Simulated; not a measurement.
# AsH, a composed functional: a self-consistent calculation at fixed positions

Program: an electronic-structure code (development build), plane waves with its own PAW datasets. The system is an isolated atom, molecule or cluster in a periodic box.

## Input

Lengths are in Å, energies in eV and positions fractional. Keys for the starting density, mixing and convergence are left out.

```yaml
crystal:
  lattice:
    - [11.687727, 0.0, 0.0]
    - [0.0, 10.434885, 0.0]
    - [0.0, 0.0, 10.961702]
  atoms:
    - { symbol: As, position: [0.564484234, 0.494961488, 0.519765362], spin: 2.0 }
    - { symbol: H, position: [0.435515766, 0.505038512, 0.480234638] }
kpoints:
  mp_grid: { grid: [1, 1, 1], shift: [0.0, 0.0, 0.0] }
magnetization:
  spin_polarized: true
scf:
  occupations: { method: fermi_dirac, width: 0.0447 }
hamiltonian:
  pseudopotentials: { kind: paw }
  xc: { exchange: r2scan, correlation: pbe }
basis:
  ecutwfc: 500
```

## Result

- Free energy: -4877.7740 eV per cell, -2438.8870 eV per atom (its zero depends on the PAW datasets)
- Energy extrapolated to zero smearing: -4877.7740 eV per cell
- Valence electrons: 16
- k-points at the start of the run: 1
- Spin: collinear
- Total spin moment of the cell: about 2.0 μB

Electrons near each atom are the smooth valence density's integral over a sphere (radii in Å: As 1.40, H 0.66). The spheres may overlap, only waves up to 11 Å⁻¹ are summed, and the values aren't ionic charges. The spin moments are the program's own, from other spheres that don't overlap.

| Atom | Electrons | Spin moment, μB |
|---|---|---|
| As 1 | 13.77 | 0.16 |
| H 2 | 0.67 | -0.02 |

Long-wave Fourier components of the smooth valence density, as its integral over the cell times exp(-iG·r), in electrons:

| h k l | d, Å | Re | Im |
|---|---|---|---|
| 1 0 0 | 11.688 | -14.2 | 5.35 |
| 0 0 1 | 10.962 | -15.3 | 1.67 |
| 0 1 0 | 10.435 | -15.3 | -0.43 |
| 1 0 1 | 7.995 | 12.9 | -6.61 |
| 1 0 -1 | 7.995 | 14.3 | -3.63 |
| 1 1 0 | 7.784 | 13.8 | -4.76 |
| 1 -1 0 | 7.784 | 13.5 | -5.52 |
| 0 1 1 | 7.558 | 14.7 | -1.20 |
| 0 1 -1 | 7.558 | 14.6 | 2.01 |
| 1 1 1 | 6.347 | -12.6 | 6.01 |
| 1 1 -1 | 6.347 | -13.9 | 3.11 |
| 1 -1 1 | 6.347 | -12.2 | 6.70 |
| 1 -1 -1 | 6.347 | -13.7 | 3.87 |
| 2 0 0 | 5.844 | 9.71 | -8.96 |

This state isn't known to be the ground state.
